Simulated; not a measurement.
# Fe2O4H2, r2SCAN: a self-consistent calculation at fixed positions

Program: an electronic-structure code (development build), plane waves with its own PAW datasets. The cell is strained, with displaced atoms. It was generated, and needn't be a real material.

## Input

Lengths are in Å, energies in eV and positions fractional. Keys for the starting density, mixing and convergence are left out.

```yaml
crystal:
  lattice:
    - [-3.892427, 0.010243, 0.006021]
    - [-0.00476, -0.050614, 3.216336]
    - [-0.018791, 6.388555, 1.505616]
  atoms:
    - { symbol: Fe, position: [0.750759, 0.189609, 0.621934] }
    - { symbol: Fe, position: [0.231707, 0.811576, 0.387327] }
    - { symbol: O, position: [0.736143, 0.807097, 0.379444] }
    - { symbol: O, position: [0.238667, 0.192706, 0.614779] }
    - { symbol: O, position: [0.744227, 0.575509, 0.846608] }
    - { symbol: O, position: [0.249451, 0.401272, 0.148191] }
    - { symbol: H, position: [0.993649, 0.973697, 0.002166] }
    - { symbol: H, position: [0.485289, 0.994857, 0.997544] }
kpoints:
  mp_grid: { grid: [5, 6, 3], shift: [0.5, 0.0, 0.0] }
magnetization:
  spin_polarized: false
scf:
  occupations: { method: gaussian, width: 0.1078 }
  lower_state_search: "off"
hamiltonian:
  pseudopotentials: { kind: paw }
  xc: r2scan
basis:
  ecutwfc: 500
```

## Result

- Free energy: -11264.9307 eV per cell, -1408.1163 eV per atom (its zero depends on the PAW datasets)
- Energy extrapolated to zero smearing: -11264.8951 eV per cell
- Valence electrons: 58
- k-points at the start of the run: 46
- Spin: not polarised

Electrons near each atom are the smooth valence density's integral over a sphere (radii in Å: Fe 1.40, O 0.95, H 0.66). The spheres may overlap, only waves up to 11 Å⁻¹ are summed, and the values aren't ionic charges.

| Atom | Electrons |
|---|---|
| Fe 1 | 15.71 |
| Fe 2 | 15.69 |
| O 3 | 5.60 |
| O 4 | 5.62 |
| O 5 | 5.38 |
| O 6 | 5.36 |
| H 7 | 0.32 |
| H 8 | 0.32 |

Long-wave Fourier components of the smooth valence density, as the integral over the cell of the density times exp(-iG·r), in electrons:

| h k l | d, Å | Re | Im |
|---|---|---|---|
| 0 0 1 | 6.411 | -21.6 | 0.58 |
| 1 0 0 | 3.892 | 1.28 | 0.05 |
| 1 0 1 | 3.335 | -18.3 | -0.13 |
| 1 0 -1 | 3.320 | 16.0 | 0.88 |
| 0 0 2 | 3.206 | 1.14 | -0.20 |
| 0 1 0 | 3.142 | 4.97 | -0.52 |
| 0 1 1 | 3.095 | 3.83 | -0.86 |
| 0 1 -1 | 2.609 | -25.6 | -0.31 |
| 0 1 2 | 2.531 | -26.0 | 0.75 |
| 1 0 2 | 2.481 | 5.48 | -1.39 |
| 1 0 -2 | 2.468 | -4.99 | -2.03 |
| 1 1 0 | 2.447 | 8.05 | 0.05 |
| 1 -1 0 | 2.443 | -6.95 | -0.80 |
| 1 1 1 | 2.428 | -8.27 | 0.61 |

This state isn't known to be the ground state. Spin polarisation was switched off, and a magnetic state may lie much lower.
